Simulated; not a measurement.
# ErSb, PBE +U with spin-orbit coupling: a self-consistent calculation at fixed positions

Program: an electronic-structure code (development build), plane waves with its own PAW datasets. The cell is a known structure type with other elements put in, at an estimated volume, with no exact symmetry. It was generated, and needn't be a real material.

## Input

Lengths are in Å, energies in eV and positions fractional. Keys for the starting density, mixing and convergence are left out.

```yaml
crystal:
  lattice:
    - [0.0, 3.11092233, 3.11092233]
    - [3.11092233, 0.0, 3.11092233]
    - [3.11092233, 3.11092233, 0.0]
  atoms:
    - { symbol: Er, position: [0.980674863, 0.013733169, 0.999317103] }
    - { symbol: Sb, position: [0.484926137, 0.487830502, 0.533270002] }
kpoints:
  mp_grid: { grid: [5, 5, 5], shift: [0.0, 0.0, 0.0] }
magnetization:
  noncollinear: true
  spin_orbit: true
scf:
  occupations: { method: fermi_dirac, width: 0.1 }
hamiltonian:
  pseudopotentials: { kind: paw_fr }
  xc: pbe
  hubbard:
    projectors: all-electron-ortho-atomic
    sites: [{ species: Er, l: f, u: 6.33, j: 0.59 }]
basis:
  ecutwfc: 420
```

## Result

- Free energy: -18588.1817 eV per cell, -9294.0909 eV per atom (its zero depends on the PAW datasets)
- Energy extrapolated to zero smearing: -18588.1434 eV per cell
- Valence electrons: 37
- k-points at the start of the run: 63
- Spin: spinor wavefunctions, with every site's spin moment under 0.01 μB

Electrons near each atom are the smooth valence density's integral over a sphere (radii in Å: Er 1.40, Sb 1.40). The spheres may overlap, only waves up to 11 Å⁻¹ are summed, and the values aren't ionic charges.

| Atom | Electrons |
|---|---|
| Er 1 | 20.03 |
| Sb 2 | 13.24 |

Eigenvalues of the Hubbard occupation matrices (spin and orbital together):

- Er 1 4f: 0.00 0.00 0.95 0.95 0.97 0.97 0.98 0.98 1.00 1.00 1.00 1.00 1.00 1.00

Long-wave Fourier components of the smooth valence density, as its integral over the cell times exp(-iG·r), in electrons:

| h k l | d, Å | Re | Im |
|---|---|---|---|
| 1 1 1 | 3.592 | 5.93 | 1.03 |
| 0 0 1 | 3.592 | 6.16 | 2.20 |
| 0 1 0 | 3.592 | 5.90 | -2.18 |
| 1 0 0 | 3.592 | 5.87 | 0.99 |
| 0 1 1 | 3.111 | 23.9 | -2.43 |
| 1 0 1 | 3.111 | 23.9 | 0.82 |
| 1 1 0 | 3.111 | 23.9 | 2.09 |
| 1 1 2 | 2.200 | 17.7 | -1.09 |
| 1 -1 0 | 2.200 | 17.7 | 2.48 |
| 0 1 -1 | 2.200 | 17.6 | 0.80 |
| 1 0 -1 | 2.200 | 17.6 | 3.29 |
| 1 2 1 | 2.200 | 17.9 | -0.28 |
| 2 1 1 | 2.200 | 17.8 | 2.20 |
| 0 2 1 | 1.876 | 4.10 | -1.32 |

A later search on this cell and these settings reached a state 1261 meV per atom lower, so the state above isn't the ground state. An open f shell has many self-consistent states, and a run often ends in a higher one.
